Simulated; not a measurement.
# RbF3V, a composed functional: a self-consistent calculation at fixed positions

Program: an electronic-structure code (development build), plane waves with its own PAW datasets. The cell is strained, with displaced atoms. It was generated, and needn't be a real material.

## Input

Lengths are in Å, energies in eV and positions fractional. Keys for the starting density, mixing and convergence are left out.

```yaml
crystal:
  lattice:
    - [4.028108, -0.072938, -0.007606]
    - [-0.072938, 4.168559, 0.030784]
    - [-0.007606, 0.030784, 4.089557]
  atoms:
    - { symbol: Rb, position: [0.978305, 0.010598, 0.981174], spin: 0.0 }
    - { symbol: F, position: [0.487851, 0.50569, 0.981225], spin: 0.0 }
    - { symbol: F, position: [0.998306, 0.467368, 0.478268], spin: 0.0 }
    - { symbol: F, position: [0.514872, 0.008478, 0.503058], spin: 0.0 }
    - { symbol: V, position: [0.492205, 0.483936, 0.500395], spin: 2.0 }
kpoints:
  mp_grid: { grid: [3, 3, 3], shift: [0, 0, 0] }
magnetization:
  spin_polarized: true
scf:
  occupations: { method: fermi_dirac }
hamiltonian:
  pseudopotentials: { kind: paw }
  xc: { preset: r2scan0, exx: 0.325 }
basis:
  ecutwfc: 500
```

## Result

The hybrid ran on the mesh above. Its free energy and density were then corrected to a 5×4×5 mesh, by adding the change that an r2SCAN run showed between the two meshes.

- Free energy: -8628.0810 eV per cell, -1725.6162 eV per atom (its zero depends on the PAW datasets)
- Valence electrons: 43
- k-points at the start of the run: 14
- Spin: collinear
- Total spin moment of the cell: about 3.0 μB

Electrons near each atom are the smooth valence density's integral over a sphere (radii in Å: Rb 1.40, F 0.96, V 1.40). The spheres may overlap, only waves up to 11 Å⁻¹ are summed, and the values aren't ionic charges. The spin moments are the program's own, from other spheres that don't overlap.

| Atom | Electrons | Spin moment, μB |
|---|---|---|
| Rb 1 | 7.50 | 0.00 |
| F 2 | 6.82 | 0.03 |
| F 3 | 6.83 | 0.03 |
| F 4 | 6.81 | 0.03 |
| V 5 | 12.48 | 2.21 |

Long-wave Fourier components of the smooth valence density, as its integral over the cell times exp(-iG·r), in electrons:

| h k l | d, Å | Re | Im |
|---|---|---|---|
| 0 1 0 | 4.166 | -10.3 | -2.79 |
| 0 0 1 | 4.089 | -10.5 | 0.71 |
| 1 0 0 | 4.026 | -10.4 | 0.46 |
| 1 -1 0 | 2.948 | 6.85 | 2.29 |
| 0 1 1 | 2.940 | 6.52 | 2.82 |
| 0 1 -1 | 2.897 | 6.67 | 1.53 |
| 1 0 -1 | 2.874 | 6.68 | 1.01 |
| 1 0 1 | 2.864 | 6.63 | -1.10 |
| 1 1 0 | 2.845 | 6.66 | 1.34 |
| 1 -1 -1 | 2.406 | 9.97 | -1.10 |
| 1 -1 1 | 2.377 | 9.82 | 1.82 |
| 1 1 1 | 2.344 | 9.56 | 1.08 |
| 1 1 -1 | 2.327 | 9.86 | -1.78 |
| 0 2 0 | 2.083 | 20.3 | 1.88 |

This state isn't known to be the ground state. A hybrid can settle in a wrong state on a partly filled d or f shell, so these values are doubtful.
